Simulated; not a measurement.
# TbTl, PBE: a self-consistent calculation at fixed positions

Program: an electronic-structure code (development build), plane waves with its own PAW datasets. The cell is a known structure type with other elements put in, then strained and with its atoms displaced. It was generated, and needn't be a real material.

## Input

Lengths are in Å, energies in eV and positions fractional. Keys for the starting density, mixing and convergence are left out.

```yaml
crystal:
  lattice:
    - [-0.170123, 3.357857, 3.240043]
    - [2.863587, 0.044804, 3.025116]
    - [2.947705, 3.227048, -0.039314]
  atoms:
    - { symbol: Tb, position: [0.996635, 0.008898, 0.013819] }
    - { symbol: Tl, position: [0.566438, 0.490321, 0.467834] }
kpoints:
  mp_grid: { grid: [5, 5, 5], shift: [0.5, 0.5, 0.5] }
magnetization:
  spin_polarized: false
scf:
  occupations: { method: fermi_dirac }
  lower_state_search: "off"
hamiltonian:
  pseudopotentials: { kind: paw }
  xc: pbe
basis:
  ecutwfc: 420
```

## Result

- Free energy: -21382.8663 eV per cell, -10691.4332 eV per atom (its zero depends on the PAW datasets)
- Energy extrapolated to zero smearing: -21382.4371 eV per cell
- Valence electrons: 32
- k-points at the start of the run: 63
- Spin: not polarised

Electrons near each atom are the smooth valence density's integral over a sphere (radii in Å: Tb 1.40, Tl 1.40). The spheres may overlap, only waves up to 11 Å⁻¹ are summed, and the values aren't ionic charges.

| Atom | Electrons |
|---|---|
| Tb 1 | 16.87 |
| Tl 2 | 11.46 |

Long-wave Fourier components of the smooth valence density, as its integral over the cell times exp(-iG·r), in electrons:

| h k l | d, Å | Re | Im |
|---|---|---|---|
| 1 0 0 | 3.815 | 5.74 | 3.81 |
| 0 0 1 | 3.619 | 5.05 | -2.83 |
| 1 1 1 | 3.538 | 4.90 | -0.34 |
| 0 1 0 | 3.480 | 4.89 | -1.22 |
| 1 0 1 | 3.266 | 19.6 | -2.42 |
| 1 1 0 | 3.141 | 18.7 | -2.95 |
| 0 1 1 | 2.982 | 18.0 | 0.15 |
| 2 1 1 | 2.326 | 13.4 | -3.58 |
| 1 0 -1 | 2.257 | 12.7 | -1.71 |
| 1 -1 0 | 2.229 | 12.9 | -1.41 |
| 0 1 -1 | 2.206 | 13.3 | -0.36 |
| 1 1 2 | 2.176 | 12.9 | -1.58 |
| 1 2 1 | 2.080 | 12.1 | -1.83 |
| 2 0 1 | 2.006 | 4.84 | 1.91 |

This state isn't known to be the ground state.
